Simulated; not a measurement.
# PdHgCl6K2, a composed functional: a self-consistent calculation at fixed positions

Program: an electronic-structure code (development build), plane waves with its own PAW datasets. The cell is a known structure type with other elements put in, at an estimated volume. It was generated, and needn't be a real material.

## Input

Lengths are in Å, energies in eV and positions fractional. Keys for the starting density, mixing and convergence are left out.

```yaml
crystal:
  lattice:
    - [0.0, 7.433622, 0.0]
    - [7.433622, 0.0, 0.0]
    - [3.716811, 3.716811, -5.438187]
  atoms:
    - { symbol: Pd, position: [0.0, 0.0, 0.0] }
    - { symbol: Hg, position: [0.5, 0.5, 0.0] }
    - { symbol: Cl, position: [0.288, 0.288, 0.424] }
    - { symbol: Cl, position: [0.712, 0.712, 0.576] }
    - { symbol: K, position: [0.75, 0.25, 0.5] }
    - { symbol: K, position: [0.25, 0.75, 0.5] }
    - { symbol: Cl, position: [0.218, 0.218, 0.0] }
    - { symbol: Cl, position: [0.218, 0.782, 0.0] }
    - { symbol: Cl, position: [0.782, 0.782, 0.0] }
    - { symbol: Cl, position: [0.782, 0.218, 0.0] }
kpoints:
  mp_grid: { grid: [2, 2, 2], shift: [0, 0, 0] }
magnetization:
  spin_polarized: false
scf:
  occupations: { method: fermi_dirac }
hamiltonian:
  pseudopotentials: { kind: paw }
  xc:
    exchange: pbe
    correlation: pbe
    exx: { coeff: 0.41, omega: 0.18 }
total_charge: 1
basis:
  ecutwfc: 420
```

## Result

The hybrid ran on the mesh above. Its free energy and density were then corrected to a 3×3×4 mesh, by adding the change that a PBE run showed between the two meshes.

- Free energy: -30371.2851 eV per cell, -3037.1285 eV per atom (its zero depends on the PAW datasets)
- Valence electrons: 97
- k-points at the start of the run: 4
- Spin: not polarised

Electrons near each atom are the smooth valence density's integral over a sphere (radii in Å: Pd 1.40, Hg 1.40, Cl 1.28, K 1.40). The spheres may overlap, only waves up to 11 Å⁻¹ are summed, and the values aren't ionic charges.

| Atom | Electrons |
|---|---|
| Pd 1 | 17.24 |
| Hg 2 | 18.53 |
| Cl 3 | 6.21 |
| Cl 4 | 6.21 |
| K 5 | 7.75 |
| K 6 | 7.75 |
| Cl 7 | 6.23 |
| Cl 8 | 6.23 |
| Cl 9 | 6.23 |
| Cl 10 | 6.23 |

Long-wave Fourier components of the smooth valence density, as its integral over the cell times exp(-iG·r), in electrons:

| h k l | d, Å | Re | Im |
|---|---|---|---|
| 0 1 0 | 6.137 | 0.36 | 0.00 |
| 0 1 1 | 6.137 | 0.36 | 0.00 |
| 1 0 0 | 6.137 | 0.36 | 0.00 |
| 1 0 1 | 6.137 | 0.36 | 0.00 |
| 0 0 1 | 5.438 | 30.7 | 0.00 |
| 1 1 1 | 5.256 | 29.9 | 0.00 |
| 1 -1 0 | 5.256 | 29.9 | 0.00 |
| 1 1 0 | 3.780 | 32.3 | 0.00 |
| 1 1 2 | 3.780 | 32.3 | 0.00 |
| 1 -1 1 | 3.780 | 32.3 | 0.00 |
| 1 -1 -1 | 3.780 | 32.3 | 0.00 |
| 0 2 1 | 3.717 | 31.7 | 0.00 |
| 2 0 1 | 3.717 | 31.7 | 0.00 |
| 0 1 2 | 3.259 | 7.34 | 0.00 |

This state isn't known to be the ground state.
